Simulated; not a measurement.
# Pb2Se4AlSn, PBE: a self-consistent calculation at fixed positions

Program: an electronic-structure code (development build), plane waves with its own PAW datasets. The cell is a crystal's, with a point defect. It was generated, and needn't be a real material.

## Input

Lengths are in Å, energies in eV and positions fractional. Keys for the starting density, mixing and convergence are left out.

```yaml
crystal:
  lattice:
    - [0.020056, 0.028981, 6.586207]
    - [4.17959, -4.177193, 3.287367]
    - [4.147942, 4.165601, -3.261584]
  atoms:
    - { symbol: Pb, position: [0.264163, 0.022902, 0.065699] }
    - { symbol: Pb, position: [0.779247, 0.01167, 0.034714] }
    - { symbol: Se, position: [0.651074, 0.437004, 0.836863] }
    - { symbol: Se, position: [0.162393, 0.175006, 0.508997] }
    - { symbol: Se, position: [0.281492, 0.534688, 0.162549] }
    - { symbol: Se, position: [0.809815, 0.882236, 0.551759] }
    - { symbol: Al, position: [0.805593, 0.456004, 0.515755] }
    - { symbol: Sn, position: [0.229804, 0.490394, 0.508574] }
kpoints:
  mp_grid: { grid: [4, 3, 3], shift: [0.0, 0.0, 0.5] }
magnetization:
  spin_polarized: false
scf:
  occupations: { method: methfessel_paxton, width: 0.1414 }
  lower_state_search: "off"
hamiltonian:
  pseudopotentials: { kind: paw }
  xc: pbe
total_charge: 2
basis:
  ecutwfc: 420
```

## Result

- Free energy: -52267.8950 eV per cell, -6533.4869 eV per atom (its zero depends on the PAW datasets)
- Energy extrapolated to zero smearing: -52267.8943 eV per cell
- Valence electrons: 107
- k-points at the start of the run: 19
- Spin: not polarised

Electrons near each atom are the smooth valence density's integral over a sphere (radii in Å: Pb 1.40, Se 1.40, Al 1.40, Sn 1.40). The spheres may overlap, only waves up to 11 Å⁻¹ are summed, and the values aren't ionic charges.

| Atom | Electrons |
|---|---|
| Pb 1 | 11.71 |
| Pb 2 | 11.75 |
| Se 3 | 14.87 |
| Se 4 | 15.14 |
| Se 5 | 14.77 |
| Se 6 | 14.71 |
| Al 7 | 1.83 |
| Sn 8 | 12.27 |

Long-wave Fourier components of the smooth valence density, as its integral over the cell times exp(-iG·r), in electrons:

| h k l | d, Å | Re | Im |
|---|---|---|---|
| 0 1 0 | 5.912 | -0.80 | -9.13 |
| 0 0 1 | 5.896 | -4.71 | -0.85 |
| 1 0 0 | 5.199 | 4.50 | -10.9 |
| 1 1 0 | 5.181 | 3.29 | 15.9 |
| 1 1 -1 | 5.154 | 12.3 | -10.1 |
| 1 0 -1 | 5.150 | 7.67 | 10.9 |
| 0 1 -1 | 4.186 | -1.98 | 3.70 |
| 0 1 1 | 4.164 | 5.69 | -1.66 |
| 2 1 -1 | 3.293 | 18.0 | 13.6 |
| 1 0 1 | 3.264 | -36.6 | 5.04 |
| 1 -1 0 | 3.262 | 24.5 | 14.4 |
| 1 1 1 | 3.255 | 28.6 | -2.48 |
| 1 2 0 | 3.249 | -37.9 | -9.03 |
| 1 2 -1 | 3.248 | 21.6 | 5.79 |

This state isn't known to be the ground state.
